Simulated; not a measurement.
# S2Cu3Cl2As6, PBE: a self-consistent calculation at fixed positions

Program: an electronic-structure code (development build), plane waves with its own PAW datasets. The cell is a known structure type with other elements put in, then strained and with its atoms displaced. It was generated, and needn't be a real material.

## Input

Lengths are in Å, energies in eV and positions fractional. Keys for the starting density, mixing and convergence are left out.

```yaml
crystal:
  lattice:
    - [5.077096, 3.457963, -0.066567]
    - [5.048187, -3.416419, -0.08614]
    - [3.094135, -0.010201, -8.502928]
  atoms:
    - { symbol: S, position: [0.860503, 0.829174, 0.741742] }
    - { symbol: S, position: [0.149586, 0.162275, 0.255857] }
    - { symbol: Cu, position: [0.985326, 0.981687, 0.007155] }
    - { symbol: Cu, position: [0.418471, 0.454264, 0.816166] }
    - { symbol: Cu, position: [0.563505, 0.56064, 0.181774] }
    - { symbol: Cl, position: [0.303023, 0.292826, 0.633259] }
    - { symbol: Cl, position: [0.73026, 0.7017, 0.363889] }
    - { symbol: As, position: [0.727179, 0.107481, 0.850335] }
    - { symbol: As, position: [0.866787, 0.273944, 0.153972] }
    - { symbol: As, position: [0.26981, 0.914098, 0.153992] }
    - { symbol: As, position: [0.116902, 0.711512, 0.861265] }
    - { symbol: As, position: [0.35649, 0.366534, 0.115991] }
    - { symbol: As, position: [0.631794, 0.65144, 0.890645] }
kpoints:
  mp_grid: { grid: [3, 3, 2], shift: [0.0, 0.0, 0.5] }
magnetization:
  spin_polarized: false
scf:
  occupations: { method: fermi_dirac }
  lower_state_search: "off"
hamiltonian:
  pseudopotentials: { kind: paw }
  xc: pbe
basis:
  ecutwfc: 420
```

## Result

- Free energy: -52963.1059 eV per cell, -4074.0851 eV per atom (its zero depends on the PAW datasets)
- Energy extrapolated to zero smearing: -52962.9961 eV per cell
- Valence electrons: 173
- k-points at the start of the run: 9
- Spin: not polarised

Electrons near each atom are the smooth valence density's integral over a sphere (radii in Å: S 1.32, Cu 1.40, Cl 1.28, As 1.40). The spheres may overlap, only waves up to 11 Å⁻¹ are summed, and the values aren't ionic charges.

| Atom | Electrons |
|---|---|
| S 1 | 6.24 |
| S 2 | 6.62 |
| Cu 3 | 19.10 |
| Cu 4 | 19.26 |
| Cu 5 | 19.16 |
| Cl 6 | 6.12 |
| Cl 7 | 6.10 |
| As 8 | 14.58 |
| As 9 | 14.78 |
| As 10 | 14.95 |
| As 11 | 15.11 |
| As 12 | 14.47 |
| As 13 | 14.41 |

Long-wave Fourier components of the smooth valence density, as its integral over the cell times exp(-iG·r), in electrons:

| h k l | d, Å | Re | Im |
|---|---|---|---|
| 0 0 1 | 8.455 | 78.7 | -2.29 |
| 1 0 0 | 5.587 | -12.8 | 0.20 |
| 0 1 0 | 5.536 | -14.2 | 2.85 |
| 1 0 1 | 5.177 | -1.46 | -0.13 |
| 0 1 1 | 5.162 | -7.41 | 1.36 |
| 1 1 1 | 4.947 | -8.13 | 2.27 |
| 1 1 0 | 4.731 | 48.0 | 5.30 |
| 1 0 -1 | 4.275 | 5.46 | 1.46 |
| 0 1 -1 | 4.237 | 11.7 | 5.35 |
| 0 0 2 | 4.228 | -24.5 | -1.24 |
| 1 1 2 | 3.922 | -30.3 | 1.41 |
| 0 1 2 | 3.769 | -1.80 | 1.42 |
| 1 0 2 | 3.764 | 4.33 | 2.90 |
| 1 1 -1 | 3.616 | 85.6 | 5.31 |

This state isn't known to be the ground state.
